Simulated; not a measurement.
# Y8Sb6, PBE: a self-consistent calculation at fixed positions

Program: an electronic-structure code (development build), plane waves with its own PAW datasets. The cell is disordered. It was generated, and needn't be a real material.

## Input

Lengths are in Å, energies in eV and positions fractional. Keys for the starting density, mixing and convergence are left out.

```yaml
crystal:
  lattice:
    - [8.466594, -1.09728, -0.020771]
    - [0.436635, 6.33641, 0.551972]
    - [0.627438, 0.303243, 7.649372]
  atoms:
    - { symbol: "Y", position: [0.612385, 0.829537, 0.743327] }
    - { symbol: "Y", position: [0.189958, 0.030329, 0.629563] }
    - { symbol: "Y", position: [0.156277, 0.766965, 0.049062] }
    - { symbol: "Y", position: [0.284441, 0.52548, 0.705686] }
    - { symbol: "Y", position: [0.807351, 0.30431, 0.74943] }
    - { symbol: "Y", position: [0.733603, 0.437433, 0.156188] }
    - { symbol: "Y", position: [0.44146, 0.165343, 0.990546] }
    - { symbol: "Y", position: [0.897449, 0.831047, 0.416444] }
    - { symbol: Sb, position: [0.824225, 0.921783, 0.031818] }
    - { symbol: Sb, position: [0.319515, 0.407485, 0.285807] }
    - { symbol: Sb, position: [0.523432, 0.122546, 0.422594] }
    - { symbol: Sb, position: [0.094701, 0.233577, 0.085384] }
    - { symbol: Sb, position: [0.004187, 0.384493, 0.395023] }
    - { symbol: Sb, position: [0.511805, 0.775991, 0.243016] }
kpoints:
  mp_grid: { grid: [2, 3, 3], shift: [0.0, 0.0, 0.0] }
magnetization:
  spin_polarized: false
scf:
  occupations: { method: fermi_dirac }
  lower_state_search: "off"
hamiltonian:
  pseudopotentials: { kind: paw }
  xc: pbe
basis:
  ecutwfc: 420
```

## Result

- Free energy: -69697.3869 eV per cell, -4978.3848 eV per atom (its zero depends on the PAW datasets)
- Energy extrapolated to zero smearing: -69697.1203 eV per cell
- Valence electrons: 178
- k-points at the start of the run: 10
- Spin: not polarised

Electrons near each atom are the smooth valence density's integral over a sphere (radii in Å: Y 1.40, Sb 1.40). The spheres may overlap, only waves up to 11 Å⁻¹ are summed, and the values aren't ionic charges.

| Atom | Electrons |
|---|---|
| Y 1 | 8.90 |
| Y 2 | 8.88 |
| Y 3 | 8.92 |
| Y 4 | 8.85 |
| Y 5 | 8.84 |
| Y 6 | 8.92 |
| Y 7 | 8.97 |
| Y 8 | 8.87 |
| Sb 9 | 13.26 |
| Sb 10 | 13.37 |
| Sb 11 | 13.26 |
| Sb 12 | 13.24 |
| Sb 13 | 13.32 |
| Sb 14 | 13.23 |

Long-wave Fourier components of the smooth valence density, as its integral over the cell times exp(-iG·r), in electrons:

| h k l | d, Å | Re | Im |
|---|---|---|---|
| 1 0 0 | 8.493 | -1.23 | -4.39 |
| 0 0 1 | 7.589 | 5.93 | -30.9 |
| 0 1 0 | 6.305 | 6.56 | -14.1 |
| 1 0 1 | 5.905 | 1.99 | 5.90 |
| 1 0 -1 | 5.441 | 7.86 | 2.21 |
| 1 -1 0 | 5.242 | 4.16 | 21.1 |
| 0 1 1 | 5.210 | 3.14 | 14.8 |
| 1 1 0 | 4.900 | -20.4 | 4.60 |
| 0 1 -1 | 4.554 | 11.3 | -5.34 |
| 1 -1 -1 | 4.445 | 5.34 | 8.80 |
| 1 1 1 | 4.438 | 12.2 | 11.7 |
| 2 0 0 | 4.247 | 4.70 | 1.05 |
| 1 -1 1 | 4.193 | 17.8 | -5.34 |
| 1 1 -1 | 3.856 | 7.95 | -13.9 |

This state isn't known to be the ground state.
